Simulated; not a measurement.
# I3CsGe, r2SCAN: a self-consistent calculation at fixed positions

Program: an electronic-structure code (development build), plane waves with its own PAW datasets. The cell is strained, with displaced atoms. It was generated, and needn't be a real material.

## Input

Lengths are in Å, energies in eV and positions fractional. Keys for the starting density, mixing and convergence are left out.

```yaml
crystal:
  lattice:
    - [4.22837, 2.401649, 3.540141]
    - [-4.258802, 2.452141, 3.541654]
    - [0.028511, -4.817162, 3.515902]
  atoms:
    - { symbol: I, position: [0.501122, 0.014238, 0.498987] }
    - { symbol: I, position: [0.509772, 0.515846, 0.002393] }
    - { symbol: I, position: [0.000138, 0.516134, 0.488971] }
    - { symbol: Cs, position: [0.999758, 0.018688, 0.009069] }
    - { symbol: Ge, position: [0.548123, 0.546883, 0.55279] }
kpoints:
  mp_grid: { grid: [3, 3, 3], shift: [0.5, 0.5, 0.0] }
magnetization:
  spin_polarized: false
scf:
  occupations: { method: gaussian, width: 0.1137 }
  lower_state_search: "off"
hamiltonian:
  pseudopotentials: { kind: paw }
  xc: r2scan
basis:
  ecutwfc: 500
```

## Result

- Free energy: -32577.5060 eV per cell, -6515.5012 eV per atom (its zero depends on the PAW datasets)
- Energy extrapolated to zero smearing: -32577.5060 eV per cell
- Valence electrons: 74
- k-points at the start of the run: 14
- Spin: not polarised

Electrons near each atom are the smooth valence density's integral over a sphere (radii in Å: I 1.40, Cs 1.40, Ge 1.40). The spheres may overlap, only waves up to 11 Å⁻¹ are summed, and the values aren't ionic charges.

| Atom | Electrons |
|---|---|
| I 1 | 15.09 |
| I 2 | 15.10 |
| I 3 | 15.10 |
| Cs 4 | 6.65 |
| Ge 5 | 12.55 |

Long-wave Fourier components of the smooth valence density, as its integral over the cell times exp(-iG·r), in electrons:

| h k l | d, Å | Re | Im |
|---|---|---|---|
| 0 1 0 | 6.056 | -20.0 | 4.47 |
| 1 0 0 | 6.012 | -20.0 | 4.68 |
| 0 0 1 | 5.961 | -19.9 | 2.31 |
| 1 0 1 | 4.293 | 1.19 | -6.83 |
| 1 1 0 | 4.291 | 1.24 | -6.39 |
| 0 1 1 | 4.279 | 1.19 | -5.31 |
| 1 -1 0 | 4.243 | 3.25 | -1.36 |
| 0 1 -1 | 4.219 | 3.09 | 0.26 |
| 1 0 -1 | 4.176 | 3.20 | 1.93 |
| 1 1 1 | 3.533 | 31.8 | 4.22 |
| 1 -1 1 | 3.473 | 28.0 | 6.85 |
| 1 -1 -1 | 3.441 | 27.8 | -0.79 |
| 1 1 -1 | 3.434 | 27.3 | -2.25 |
| 0 2 0 | 3.028 | 41.0 | -11.9 |

This state isn't known to be the ground state.
